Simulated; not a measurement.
# Ni2I4, PBE: a self-consistent calculation at fixed positions

Program: an electronic-structure code (development build), plane waves with its own PAW datasets. The cell is strained, with displaced atoms. It was generated, and needn't be a real material.

## Input

Lengths are in Å, energies in eV and positions fractional. Keys for the starting density, mixing and convergence are left out.

```yaml
crystal:
  lattice:
    - [5.924634, 3.463045, 0.011904]
    - [-1.952938, 3.425043, 0.000469]
    - [-1.954293, 1.141805, 6.663737]
  atoms:
    - { symbol: Ni, position: [0.01649, 0.982127, 0.040309] }
    - { symbol: Ni, position: [0.495483, 0.547207, 0.963997] }
    - { symbol: I, position: [0.101951, 0.581222, 0.748229] }
    - { symbol: I, position: [0.632778, 0.121302, 0.742169] }
    - { symbol: I, position: [0.375505, 0.818988, 0.22903] }
    - { symbol: I, position: [0.883071, 0.364001, 0.254748] }
kpoints:
  mp_grid: { grid: [3, 5, 3], shift: [0.5, 0.5, 0.5] }
magnetization:
  spin_polarized: false
scf:
  occupations: { method: fermi_dirac }
  lower_state_search: "off"
hamiltonian:
  pseudopotentials: { kind: paw }
  xc: pbe
basis:
  ecutwfc: 420
```

## Result

- Free energy: -41730.7557 eV per cell, -6955.1260 eV per atom (its zero depends on the PAW datasets)
- Energy extrapolated to zero smearing: -41730.5821 eV per cell
- Valence electrons: 104
- k-points at the start of the run: 23
- Spin: not polarised

Electrons near each atom are the smooth valence density's integral over a sphere (radii in Å: Ni 1.38, I 1.40). The spheres may overlap, only waves up to 11 Å⁻¹ are summed, and the values aren't ionic charges.

| Atom | Electrons |
|---|---|
| Ni 1 | 17.24 |
| Ni 2 | 17.18 |
| I 3 | 15.00 |
| I 4 | 15.04 |
| I 5 | 15.09 |
| I 6 | 15.06 |

Long-wave Fourier components of the smooth valence density, as its integral over the cell times exp(-iG·r), in electrons:

| h k l | d, Å | Re | Im |
|---|---|---|---|
| 1 0 0 | 6.767 | 2.37 | -0.61 |
| 0 0 1 | 6.665 | 33.3 | -0.30 |
| 1 0 -1 | 5.199 | 1.24 | 2.32 |
| 1 0 1 | 4.398 | -3.87 | -10.0 |
| 0 1 1 | 3.781 | 4.61 | 2.10 |
| 0 1 0 | 3.780 | -4.06 | 5.41 |
| 1 1 0 | 3.384 | 27.8 | -3.95 |
| 2 0 0 | 3.384 | 31.5 | -1.68 |
| 1 -1 -1 | 3.354 | 25.1 | 3.07 |
| 0 0 2 | 3.333 | -18.2 | -4.23 |
| 1 1 1 | 3.250 | -13.2 | -13.7 |
| 2 0 -1 | 3.242 | -14.5 | -0.86 |
| 1 -1 0 | 3.223 | -15.0 | 8.66 |
| 1 0 -2 | 3.208 | -0.14 | 6.95 |

This state isn't known to be the ground state.
